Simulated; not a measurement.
# CrS2Li, PBE with spin-orbit coupling: a self-consistent calculation at fixed positions

Program: an electronic-structure code (development build), plane waves with its own PAW datasets. The cell is strained, with displaced atoms. It was generated, and needn't be a real material.

## Input

Lengths are in Å, energies in eV and positions fractional. Keys for the starting density, mixing and convergence are left out.

```yaml
crystal:
  lattice:
    - [1.709218, 2.982033, -0.001175]
    - [-1.750031, 3.005596, -0.004357]
    - [0.005543, -0.005564, 6.047705]
  atoms:
    - { symbol: Cr, position: [0.00944, 0.976937, 0.993613], spin: 3, spin_axis: [0.18371, 0.92482, -0.33312] }
    - { symbol: S, position: [0.326728, 0.334123, 0.222847] }
    - { symbol: S, position: [0.658131, 0.64668, 0.778614] }
    - { symbol: Li, position: [0.007848, 0.000997, 0.497093] }
kpoints:
  mp_grid: { grid: [6, 6, 3], shift: [0.0, 0.5, 0.0] }
magnetization:
  noncollinear: true
  spin_orbit: true
scf:
  occupations: { method: fermi_dirac, width: 0.1042 }
hamiltonian:
  pseudopotentials: { kind: paw_fr }
  xc: pbe
basis:
  ecutwfc: 420
```

## Result

- Free energy: -5390.6938 eV per cell, -1347.6735 eV per atom (its zero depends on the PAW datasets)
- Energy extrapolated to zero smearing: -5390.6922 eV per cell
- Valence electrons: 29
- k-points at the start of the run: 108
- Spin: spinor wavefunctions
- Total spin moment of the cell: about (0.6, 2.8, -1.0) μB

Electrons near each atom are the smooth valence density's integral over a sphere (radii in Å: Cr 1.40, S 1.32, Li 1.40). The spheres may overlap, only waves up to 11 Å⁻¹ are summed, and the values aren't ionic charges. The spin moments are the program's own, under a smooth weight round each atom that overlaps its neighbours', so an atom can show some of a neighbour's spin and they needn't add up to the total.

| Atom | Electrons | Spin moment (x, y, z), μB |
|---|---|---|
| Cr 1 | 13.46 | 0.48, 2.41, -0.87 |
| S 2 | 5.44 | 0.01, 0.04, -0.01 |
| S 3 | 5.49 | 0.01, 0.06, -0.02 |
| Li 4 | 2.73 | 0.00, 0.01, 0.00 |

Long-wave Fourier components of the smooth valence density, as the integral over the cell of the density times exp(-iG·r), in electrons:

| h k l | d, Å | Re | Im |
|---|---|---|---|
| 0 0 1 | 6.048 | 11.6 | 0.43 |
| 0 0 2 | 3.024 | 6.14 | 0.88 |
| 0 1 0 | 3.013 | 8.15 | 1.17 |
| 1 1 0 | 2.994 | 8.85 | 0.44 |
| 1 0 0 | 2.978 | 8.47 | -0.77 |
| 0 1 -1 | 2.700 | 10.0 | 1.16 |
| 0 1 1 | 2.694 | 2.85 | 1.37 |
| 1 1 -1 | 2.685 | 2.82 | 0.06 |
| 1 1 1 | 2.681 | 10.3 | 1.51 |
| 1 0 1 | 2.672 | 2.93 | -0.29 |
| 1 0 -1 | 2.671 | 10.1 | -0.57 |
| 0 1 -2 | 2.137 | 10.3 | 0.50 |
| 0 1 2 | 2.132 | 8.90 | 1.66 |
| 1 1 -2 | 2.129 | 8.77 | -0.08 |

This state isn't known to be the ground state.
